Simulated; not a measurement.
# O3BaZrNa2Ge2Al2, r2SCAN: a self-consistent calculation at fixed positions

Program: an electronic-structure code (development build), plane waves with its own PAW datasets. The cell is a stack of two films. It was generated, and needn't be a real material.

## Input

Lengths are in Å, energies in eV and positions fractional. Keys for the starting density, mixing and convergence are left out.

```yaml
crystal:
  lattice:
    - [4.261893, -0.007465, -0.038631]
    - [0.007465, -4.224225, 0.030306]
    - [-0.117197, -0.09194, 13.06239]
  atoms:
    - { symbol: O, position: [0.256385, 0.057454, 0.084226] }
    - { symbol: O, position: [0.750541, 0.082256, 0.247329] }
    - { symbol: O, position: [0.736223, 0.575153, 0.085304] }
    - { symbol: Ba, position: [0.266638, 0.574418, 0.249707] }
    - { symbol: Zr, position: [0.737322, 0.068409, 0.079976] }
    - { symbol: Na, position: [0.90383, 0.798804, 0.910552] }
    - { symbol: Na, position: [0.387642, 0.322447, 0.776349] }
    - { symbol: Ge, position: [0.903336, 0.808371, 0.677801] }
    - { symbol: Ge, position: [0.414923, 0.3018, 0.423123] }
    - { symbol: Al, position: [0.902843, 0.296995, 0.557952] }
    - { symbol: Al, position: [0.397983, 0.823627, 0.554268] }
kpoints:
  mp_grid: { grid: [4, 4, 2], shift: [0.0, 0.0, 0.5] }
magnetization:
  spin_polarized: false
scf:
  occupations: { method: fermi_dirac }
  lower_state_search: "off"
hamiltonian:
  pseudopotentials: { kind: paw }
  xc: r2scan
basis:
  ecutwfc: 500
```

## Result

- Free energy: -24534.3373 eV per cell, -2230.3943 eV per atom (its zero depends on the PAW datasets)
- Energy extrapolated to zero smearing: -24534.2749 eV per cell
- Valence electrons: 92
- k-points at the start of the run: 16
- Spin: not polarised

Electrons near each atom are the smooth valence density's integral over a sphere (radii in Å: O 0.95, Ba 1.40, Zr 1.40, Na 1.40, Ge 1.40, Al 1.40). The spheres may overlap, only waves up to 11 Å⁻¹ are summed, and the values aren't ionic charges.

| Atom | Electrons |
|---|---|
| O 1 | 5.69 |
| O 2 | 5.55 |
| O 3 | 5.71 |
| Ba 4 | 7.43 |
| Zr 5 | 10.17 |
| Na 6 | 8.30 |
| Na 7 | 8.20 |
| Ge 8 | 13.00 |
| Ge 9 | 13.00 |
| Al 10 | 1.97 |
| Al 11 | 1.97 |

Long-wave Fourier components of the smooth valence density, as its integral over the cell times exp(-iG·r), in electrons:

| h k l | d, Å | Re | Im |
|---|---|---|---|
| 0 0 1 | 13.060 | 5.92 | -5.72 |
| 0 0 2 | 6.530 | -4.21 | -11.1 |
| 0 0 3 | 4.353 | 4.10 | -18.7 |
| 1 0 0 | 4.261 | -1.80 | 7.78 |
| 0 1 0 | 4.224 | 6.76 | -2.69 |
| 1 0 -1 | 4.073 | 9.92 | 0.01 |
| 0 1 1 | 4.036 | -4.14 | 7.43 |
| 1 0 1 | 4.030 | 5.34 | 23.4 |
| 0 1 -1 | 4.002 | 21.9 | 7.40 |
| 1 0 -2 | 3.599 | -16.4 | 12.2 |
| 0 1 2 | 3.570 | 12.8 | -14.4 |
| 1 0 2 | 3.539 | 9.75 | -7.71 |
| 0 1 -2 | 3.524 | -7.25 | 6.64 |
| 0 0 4 | 3.265 | -3.62 | 5.52 |

This state isn't known to be the ground state.
